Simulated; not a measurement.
# Fe4Si4O12, PBE +U: a self-consistent calculation at fixed positions

Program: an electronic-structure code (development build), plane waves with its own PAW datasets. The cell is a known structure type with other elements put in, at an estimated volume. It was generated, and needn't be a real material.

## Input

Lengths are in Å, energies in eV and positions fractional. Keys for the starting density, mixing and convergence are left out.

```yaml
crystal:
  lattice:
    - [9.63763276, 0.0, 0.0]
    - [-2.40940869, 4.17321781, 0.0]
    - [0.0, -2.78214154, 4.88357691]
  atoms:
    - { symbol: Fe, position: [0.0, 0.0, 0.0], spin: 4.0 }
    - { symbol: Fe, position: [0.5, 0.0, 0.0], spin: 4.0 }
    - { symbol: Fe, position: [0.25, 0.0, 0.5], spin: -4.0 }
    - { symbol: Fe, position: [0.75, 0.0, 0.5], spin: -4.0 }
    - { symbol: Si, position: [0.125, 0.5, 0.75] }
    - { symbol: Si, position: [0.625, 0.5, 0.75] }
    - { symbol: Si, position: [0.375, 0.5, 0.25] }
    - { symbol: Si, position: [0.875, 0.5, 0.25] }
    - { symbol: O, position: [0.26475, 0.5, 0.75] }
    - { symbol: O, position: [0.76475, 0.5, 0.75] }
    - { symbol: O, position: [0.125, 0.7795, 0.75] }
    - { symbol: O, position: [0.625, 0.7795, 0.75] }
    - { symbol: O, position: [0.48525, 0.2205, 0.75] }
    - { symbol: O, position: [0.98525, 0.2205, 0.75] }
    - { symbol: O, position: [0.23525, 0.5, 0.25] }
    - { symbol: O, position: [0.73525, 0.5, 0.25] }
    - { symbol: O, position: [0.375, 0.2205, 0.25] }
    - { symbol: O, position: [0.875, 0.2205, 0.25] }
    - { symbol: O, position: [0.01475, 0.7795, 0.25] }
    - { symbol: O, position: [0.51475, 0.7795, 0.25] }
kpoints:
  mp_grid: { grid: [3, 5, 4], shift: [0.5, 0.5, 0.0] }
magnetization:
  spin_polarized: true
scf:
  occupations: { method: fermi_dirac }
hamiltonian:
  pseudopotentials: { kind: paw }
  xc: pbe
  hubbard:
    projectors: all-electron-ortho-atomic
    sites: [{ species: Fe, l: d, u_eff: 1.83 }]
basis:
  ecutwfc: 420
```

## Result

- Free energy: -27252.3675 eV per cell, -1362.6184 eV per atom (its zero depends on the PAW datasets)
- Energy extrapolated to zero smearing: -27252.3672 eV per cell
- Valence electrons: 152
- k-points at the start of the run: 31
- Spin: collinear
- Total spin moment of the cell: about 0.0 μB

Electrons near each atom are the smooth valence density's integral over a sphere (radii in Å: Fe 1.40, Si 1.40, O 0.95). The spheres may overlap, only waves up to 11 Å⁻¹ are summed, and the values aren't ionic charges. The spin moments are the program's own, from other spheres that don't overlap.

| Atom | Electrons | Spin moment, μB |
|---|---|---|
| Fe 1 | 15.38 | 3.43 |
| Fe 2 | 15.38 | 3.43 |
| Fe 3 | 15.38 | -3.43 |
| Fe 4 | 15.38 | -3.43 |
| Si 5 | 10.98 | 0.00 |
| Si 6 | 10.98 | 0.00 |
| Si 7 | 10.98 | 0.00 |
| Si 8 | 10.98 | 0.00 |
| O 9 | 6.10 | 0.00 |
| O 10 | 6.10 | 0.00 |
| O 11 | 6.10 | 0.00 |
| O 12 | 6.10 | 0.00 |
| O 13 | 6.10 | 0.00 |
| O 14 | 6.10 | 0.00 |
| O 15 | 6.10 | 0.00 |
| O 16 | 6.10 | 0.00 |
| O 17 | 6.10 | 0.00 |
| O 18 | 6.10 | 0.00 |
| O 19 | 6.10 | 0.00 |
| O 20 | 6.10 | 0.00 |

Long-wave Fourier components of the smooth valence density, as the integral over the cell of the density times exp(-iG·r), in electrons:

| h k l | d, Å | Re | Im |
|---|---|---|---|
| 2 -1 0 | 4.014 | -0.06 | 0.00 |
| 2 0 0 | 4.014 | 0.06 | 0.00 |
| 0 1 0 | 3.626 | 30.6 | 0.00 |
| 2 -1 1 | 3.626 | 30.8 | 0.00 |
| 2 0 -1 | 3.626 | 30.8 | 0.00 |
| 2 -1 -1 | 2.753 | 57.6 | 0.00 |
| 2 0 1 | 2.753 | 57.6 | 0.00 |
| 0 1 -2 | 2.753 | 57.6 | 0.00 |
| 0 0 2 | 2.442 | -9.71 | 0.00 |
| 2 -2 1 | 2.409 | 20.7 | 0.00 |
| 2 1 -1 | 2.409 | 20.7 | 0.00 |
| 4 -1 0 | 2.409 | 20.9 | 0.00 |
| 2 0 -2 | 2.398 | -0.36 | 0.00 |
| 2 -1 2 | 2.398 | 0.36 | 0.00 |

This state isn't known to be the ground state.
